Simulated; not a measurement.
# CuN, a composed functional: a self-consistent calculation at fixed positions

Program: an electronic-structure code (development build), plane waves with its own PAW datasets. The cell is a known structure type with other elements put in, at an estimated volume. It was generated, and needn't be a real material.

## Input

Lengths are in Å, energies in eV and positions fractional. Keys for the starting density, mixing and convergence are left out.

```yaml
crystal:
  lattice:
    - [0.0, 2.163123, 2.163123]
    - [2.163123, 0.0, 2.163123]
    - [2.163123, 2.163123, 0.0]
  atoms:
    - { symbol: Cu, position: [0.0, 0.0, 0.0], spin: 1.0 }
    - { symbol: "N", position: [0.5, 0.5, 0.5] }
kpoints:
  mp_grid: { grid: [7, 7, 7], shift: [0, 0, 0] }
magnetization:
  spin_polarized: true
scf:
  occupations: { method: fermi_dirac }
hamiltonian:
  pseudopotentials: { kind: paw }
  xc: { exchange: pbe, correlation: pbe, exx: { coeff: 0.314 } }
basis:
  ecutwfc: 420
```

## Result

- Free energy: -7004.8461 eV per cell, -3502.4231 eV per atom (its zero depends on the PAW datasets)
- Energy extrapolated to zero smearing: -7004.8453 eV per cell
- Valence electrons: 24
- k-points at the start of the run: 20
- Spin: collinear
- Total spin moment of the cell: about 2.0 μB

Electrons near each atom are the smooth valence density's integral over a sphere (radii in Å: Cu 1.40, N 1.02). The spheres may overlap, only waves up to 11 Å⁻¹ are summed, and the values aren't ionic charges. The spin moments are the program's own, from other spheres that don't overlap.

| Atom | Electrons | Spin moment, μB |
|---|---|---|
| Cu 1 | 18.65 | 0.78 |
| N 2 | 4.64 | 1.14 |

Long-wave Fourier components of the smooth valence density, as its integral over the cell times exp(-iG·r), in electrons:

| h k l | d, Å | Re | Im |
|---|---|---|---|
| 0 0 1 | 2.498 | 10.4 | 0.00 |
| 0 1 0 | 2.498 | 10.4 | 0.00 |
| 1 0 0 | 2.498 | 10.4 | 0.00 |
| 1 1 1 | 2.498 | 10.4 | 0.00 |
| 0 1 1 | 2.163 | 14.3 | 0.00 |
| 1 0 1 | 2.163 | 14.3 | 0.00 |
| 1 1 0 | 2.163 | 14.4 | 0.00 |
| 0 1 -1 | 1.530 | 9.90 | 0.00 |
| 1 0 -1 | 1.530 | 9.89 | 0.00 |
| 1 1 2 | 1.530 | 9.91 | 0.00 |
| 1 2 1 | 1.530 | 9.89 | 0.00 |
| 1 -1 0 | 1.530 | 9.91 | 0.00 |
| 2 1 1 | 1.530 | 9.90 | 0.00 |
| 0 1 2 | 1.304 | 6.61 | 0.00 |

This state isn't known to be the ground state.
